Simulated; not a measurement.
# Sb2Rh2La2, a composed functional +U: a self-consistent calculation at fixed positions

Program: an electronic-structure code (development build), plane waves with its own PAW datasets. The cell is a known structure type with other elements put in, then strained and with its atoms displaced. It was generated, and needn't be a real material.

## Input

Lengths are in Å, energies in eV and positions fractional. Keys for the starting density, mixing and convergence are left out.

```yaml
crystal:
  lattice:
    - [-0.059903, 4.345186, 0.004877]
    - [4.253777, -0.059903, -0.013671]
    - [2.121343, 2.133934, -7.839385]
  atoms:
    - { symbol: Sb, position: [0.004743, 0.969354, 0.993845] }
    - { symbol: Sb, position: [0.743507, 0.244718, 0.492902] }
    - { symbol: Rh, position: [0.173748, 0.186828, 0.670202] }
    - { symbol: Rh, position: [0.920376, 0.426618, 0.164614] }
    - { symbol: La, position: [0.584101, 0.581159, 0.834461] }
    - { symbol: La, position: [0.315817, 0.851979, 0.34807] }
kpoints:
  mp_grid: { grid: [4, 5, 3], shift: [0.0, 0.5, 0.5] }
magnetization:
  spin_polarized: false
scf:
  occupations: { method: fermi_dirac }
  lower_state_search: "off"
hamiltonian:
  pseudopotentials: { kind: paw }
  xc: { exchange: { b88: 0.75, rpbe: 0.25 }, correlation: lda }
  hubbard:
    projectors: all-electron-ortho-atomic
    sites: [{ species: Rh, l: d, u: 2.52, j: 0.45 }]
basis:
  ecutwfc: 420
```

## Result

- Free energy: -38730.0013 eV per cell, -6455.0002 eV per atom (its zero depends on the PAW datasets)
- Energy extrapolated to zero smearing: -38729.9400 eV per cell
- Valence electrons: 86
- k-points at the start of the run: 31
- Spin: not polarised

Electrons near each atom are the smooth valence density's integral over a sphere (radii in Å: Sb 1.40, Rh 1.40, La 1.40). The spheres may overlap, only waves up to 11 Å⁻¹ are summed, and the values aren't ionic charges.

| Atom | Electrons |
|---|---|
| Sb 1 | 13.55 |
| Sb 2 | 13.50 |
| Rh 3 | 16.55 |
| Rh 4 | 16.60 |
| La 5 | 8.23 |
| La 6 | 8.23 |

Eigenvalues of the Hubbard occupation matrices (for one spin):

- Rh 3 4d: 0.82 0.86 0.86 0.89 0.90
- Rh 4 4d: 0.82 0.86 0.88 0.89 0.90

Long-wave Fourier components of the smooth valence density, as its integral over the cell times exp(-iG·r), in electrons:

| h k l | d, Å | Re | Im |
|---|---|---|---|
| 0 0 1 | 7.835 | -0.18 | 0.62 |
| 1 0 0 | 4.188 | 20.8 | 2.84 |
| 1 0 1 | 4.184 | 22.5 | -4.48 |
| 0 1 1 | 4.111 | 3.65 | 22.3 |
| 0 1 0 | 4.098 | 2.81 | -19.2 |
| 0 0 2 | 3.917 | 3.58 | -9.97 |
| 1 0 -1 | 3.343 | 2.92 | 7.39 |
| 1 0 2 | 3.336 | 1.34 | -5.73 |
| 0 1 2 | 3.308 | -5.11 | 3.47 |
| 0 1 -1 | 3.288 | -7.66 | 5.40 |
| 1 -1 0 | 3.082 | -0.14 | -2.63 |
| 1 1 1 | 2.997 | -0.26 | -0.17 |
| 1 -1 -1 | 2.874 | 12.3 | -27.0 |
| 1 -1 1 | 2.862 | 8.91 | 22.9 |

This state isn't known to be the ground state.
